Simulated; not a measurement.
# Te2Cl2K2, PBE: a self-consistent calculation at fixed positions

Program: an electronic-structure code (development build), plane waves with its own PAW datasets. The cell is a known structure type with other elements put in, then strained and with its atoms displaced. It was generated, and needn't be a real material.

## Input

Lengths are in Å, energies in eV and positions fractional. Keys for the starting density, mixing and convergence are left out.

```yaml
crystal:
  lattice:
    - [5.151878, -0.068718, -0.061377]
    - [-0.068718, 5.225646, -0.055929]
    - [-0.097881, -0.089193, 8.334624]
  atoms:
    - { symbol: Te, position: [0.228474, 0.176296, 0.213541] }
    - { symbol: Te, position: [0.702063, 0.754855, 0.827899] }
    - { symbol: Cl, position: [0.77934, 0.258541, 0.01506] }
    - { symbol: Cl, position: [0.279121, 0.76237, 0.005009] }
    - { symbol: K, position: [0.293697, 0.252979, 0.698695] }
    - { symbol: K, position: [0.701573, 0.80928, 0.342339] }
kpoints:
  mp_grid: { grid: [4, 4, 2], shift: [0.0, 0.5, 0.0] }
magnetization:
  spin_polarized: false
scf:
  occupations: { method: gaussian, width: 0.0822 }
  lower_state_search: "off"
hamiltonian:
  pseudopotentials: { kind: paw }
  xc: pbe
basis:
  ecutwfc: 420
```

## Result

- Free energy: -19196.2465 eV per cell, -3199.3744 eV per atom (its zero depends on the PAW datasets)
- Energy extrapolated to zero smearing: -19196.2351 eV per cell
- Valence electrons: 64
- k-points at the start of the run: 16
- Spin: not polarised

Electrons near each atom are the smooth valence density's integral over a sphere (radii in Å: Te 1.40, Cl 1.28, K 1.40). The spheres may overlap, only waves up to 11 Å⁻¹ are summed, and the values aren't ionic charges.

| Atom | Electrons |
|---|---|
| Te 1 | 13.97 |
| Te 2 | 13.95 |
| Cl 3 | 6.11 |
| Cl 4 | 6.12 |
| K 5 | 7.80 |
| K 6 | 7.81 |

Long-wave Fourier components of the smooth valence density, as its integral over the cell times exp(-iG·r), in electrons:

| h k l | d, Å | Re | Im |
|---|---|---|---|
| 0 0 1 | 8.331 | 16.2 | -1.30 |
| 0 1 0 | 5.223 | 8.86 | 0.80 |
| 1 0 0 | 5.149 | -6.14 | -0.50 |
| 0 1 -1 | 4.470 | 10.7 | 9.07 |
| 1 0 -1 | 4.428 | 11.0 | 6.34 |
| 0 1 1 | 4.383 | -10.2 | -5.19 |
| 1 0 1 | 4.334 | -10.1 | -3.58 |
| 0 0 2 | 4.166 | -15.2 | 5.38 |
| 1 -1 0 | 3.717 | 22.4 | 3.32 |
| 1 1 0 | 3.619 | -22.3 | -9.10 |
| 1 -1 -1 | 3.397 | -3.45 | -0.80 |
| 1 -1 1 | 3.392 | -7.36 | 1.34 |
| 1 1 -1 | 3.359 | 10.4 | -3.74 |
| 0 1 -2 | 3.292 | 15.8 | 4.50 |

This state isn't known to be the ground state.
